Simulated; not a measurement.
# O6Pr2Cs4, a composed functional: a self-consistent calculation at fixed positions

Program: an electronic-structure code (development build), plane waves with its own PAW datasets. The cell matches entry 1527193 of the Crystallography Open Database, at 0.970 times its volume per atom.

## Input

Lengths are in Å, energies in eV and positions fractional. Keys for the starting density, mixing and convergence are left out.

```yaml
crystal:
  lattice:
    - [5.67684013, 3.82184477, 0.0]
    - [5.67684013, -3.82184477, 0.0]
    - [0.0, 0.0, -6.36182241]
  atoms:
    - { symbol: O, position: [0.1195, 0.1195, 0.0] }
    - { symbol: O, position: [0.8805, 0.8805, 0.5] }
    - { symbol: O, position: [0.8805, 0.8805, 0.0] }
    - { symbol: O, position: [0.1195, 0.1195, 0.5] }
    - { symbol: Pr, position: [0.0889, 0.9111, 0.75] }
    - { symbol: Pr, position: [0.9111, 0.0889, 0.25] }
    - { symbol: Cs, position: [0.4773, 0.1915, 0.75] }
    - { symbol: Cs, position: [0.5227, 0.8085, 0.25] }
    - { symbol: Cs, position: [0.8085, 0.5227, 0.75] }
    - { symbol: Cs, position: [0.1915, 0.4773, 0.25] }
    - { symbol: O, position: [0.35, 0.65, 0.818] }
    - { symbol: O, position: [0.65, 0.35, 0.318] }
kpoints:
  mp_grid: { grid: [3, 3, 3], shift: [0.5, 0.5, 0.0] }
magnetization:
  spin_polarized: false
scf:
  occupations: { method: fermi_dirac }
  lower_state_search: "off"
hamiltonian:
  pseudopotentials: { kind: paw }
  xc: { exchange: rpbe, correlation: vwn5 }
basis:
  ecutwfc: 420
```

## Result

- Free energy: -40476.3279 eV per cell, -3373.0273 eV per atom (its zero depends on the PAW datasets)
- Energy extrapolated to zero smearing: -40476.0463 eV per cell
- Valence electrons: 98
- k-points at the start of the run: 8
- Spin: not polarised

Electrons near each atom are the smooth valence density's integral over a sphere (radii in Å: O 0.95, Pr 1.40, Cs 1.40). The spheres may overlap, only waves up to 11 Å⁻¹ are summed, and the values aren't ionic charges.

| Atom | Electrons |
|---|---|
| O 1 | 5.70 |
| O 2 | 5.70 |
| O 3 | 5.70 |
| O 4 | 5.70 |
| Pr 5 | 10.92 |
| Pr 6 | 10.92 |
| Cs 7 | 6.75 |
| Cs 8 | 6.75 |
| Cs 9 | 6.75 |
| Cs 10 | 6.75 |
| O 11 | 5.66 |
| O 12 | 5.66 |

Long-wave Fourier components of the smooth valence density, as the integral over the cell of the density times exp(-iG·r), in electrons:

| h k l | d, Å | Re | Im |
|---|---|---|---|
| 0 1 0 | 6.341 | 19.2 | 0.00 |
| 1 0 0 | 6.341 | 19.2 | 0.00 |
| 1 1 0 | 5.677 | 20.5 | 0.00 |
| 0 1 1 | 4.491 | -8.84 | 3.78 |
| 0 1 -1 | 4.491 | 8.84 | 3.78 |
| 1 0 1 | 4.491 | 8.84 | -3.78 |
| 1 0 -1 | 4.491 | -8.84 | -3.78 |
| 1 -1 0 | 3.822 | 20.5 | 0.00 |
| 1 2 0 | 3.392 | 2.01 | 0.00 |
| 2 1 0 | 3.392 | 2.01 | 0.00 |
| 1 -1 1 | 3.276 | 16.8 | 3.90 |
| 1 -1 -1 | 3.276 | -16.8 | 3.90 |
| 0 0 2 | 3.181 | -12.8 | 7.27 |
| 0 2 0 | 3.170 | 5.15 | 0.00 |

This state isn't known to be the ground state. Spin polarisation was switched off, and a magnetic state may lie much lower.
